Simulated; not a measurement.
# Ge8Ce4Pt4, PBE: a self-consistent calculation at fixed positions

Program: an electronic-structure code (development build), plane waves with its own PAW datasets. The cell is a known structure type with other elements put in, at an estimated volume. It was generated, and needn't be a real material.

## Input

Lengths are in Å, energies in eV and positions fractional. Keys for the starting density, mixing and convergence are left out.

```yaml
crystal:
  lattice:
    - [0.0, 0.0, 8.961545]
    - [4.455585, 0.0, 0.0]
    - [2.227792, 8.389433, -4.480772]
  atoms:
    - { symbol: Ge, position: [0.5868, 0.4132, 0.1736] }
    - { symbol: Ge, position: [0.4132, 0.5868, 0.8264] }
    - { symbol: Ge, position: [0.6514, 0.2017, 0.5966] }
    - { symbol: Ge, position: [0.0548, 0.7983, 0.4034] }
    - { symbol: Ge, position: [0.3486, 0.7983, 0.4034] }
    - { symbol: Ge, position: [0.9452, 0.2017, 0.5966] }
    - { symbol: Ce, position: [0.248, 0.0, 0.0] }
    - { symbol: Ce, position: [0.752, 0.0, 0.0] }
    - { symbol: Pt, position: [0.4053, 0.3503, 0.2994] }
    - { symbol: Pt, position: [0.1059, 0.6497, 0.7006] }
    - { symbol: Pt, position: [0.5947, 0.6497, 0.7006] }
    - { symbol: Pt, position: [0.8941, 0.3503, 0.2994] }
    - { symbol: Ge, position: [0.0748, 0.4252, 0.1496] }
    - { symbol: Ge, position: [0.9252, 0.5748, 0.8504] }
    - { symbol: Ce, position: [0.6926, 0.8074, 0.3852] }
    - { symbol: Ce, position: [0.3074, 0.1926, 0.6148] }
kpoints:
  mp_grid: { grid: [3, 4, 2], shift: [0.5, 0.5, 0.5] }
magnetization:
  spin_polarized: false
scf:
  occupations: { method: cold, width: 0.0285 }
  lower_state_search: "off"
hamiltonian:
  pseudopotentials: { kind: paw }
  xc: pbe
basis:
  ecutwfc: 420
```

## Result

- Free energy: -110766.7431 eV per cell, -6922.9214 eV per atom (its zero depends on the PAW datasets)
- Energy extrapolated to zero smearing: -110766.7431 eV per cell
- Valence electrons: 232
- k-points at the start of the run: 12
- Spin: not polarised

Electrons near each atom are the smooth valence density's integral over a sphere (radii in Å: Ge 1.40, Ce 1.40, Pt 1.40). The spheres may overlap, only waves up to 11 Å⁻¹ are summed, and the values aren't ionic charges.

| Atom | Electrons |
|---|---|
| Ge 1 | 13.22 |
| Ge 2 | 13.22 |
| Ge 3 | 13.04 |
| Ge 4 | 13.04 |
| Ge 5 | 13.04 |
| Ge 6 | 13.04 |
| Ce 7 | 9.17 |
| Ce 8 | 9.17 |
| Pt 9 | 17.17 |
| Pt 10 | 17.17 |
| Pt 11 | 17.17 |
| Pt 12 | 17.17 |
| Ge 13 | 12.90 |
| Ge 14 | 12.90 |
| Ce 15 | 9.44 |
| Ce 16 | 9.44 |

Long-wave Fourier components of the smooth valence density, as its integral over the cell times exp(-iG·r), in electrons:

| h k l | d, Å | Re | Im |
|---|---|---|---|
| 0 0 1 | 8.389 | -30.9 | 0.00 |
| 1 0 0 | 7.905 | 2.02 | 0.00 |
| 1 0 -1 | 7.905 | 2.01 | 0.00 |
| 1 0 1 | 4.745 | -0.97 | 0.00 |
| 1 0 -2 | 4.745 | -0.97 | 0.00 |
| 2 0 -1 | 4.481 | -22.7 | 0.00 |
| 0 1 0 | 4.306 | -39.6 | 0.00 |
| 0 1 1 | 4.306 | -39.6 | 0.00 |
| 0 0 2 | 4.195 | -33.1 | 0.00 |
| 1 1 0 | 3.990 | 15.5 | 0.00 |
| 1 -1 -1 | 3.990 | 15.5 | 0.00 |
| 2 0 0 | 3.952 | 26.3 | 0.00 |
| 2 0 -2 | 3.952 | 26.3 | 0.00 |
| 1 1 1 | 3.603 | -15.2 | 0.00 |

This state isn't known to be the ground state.
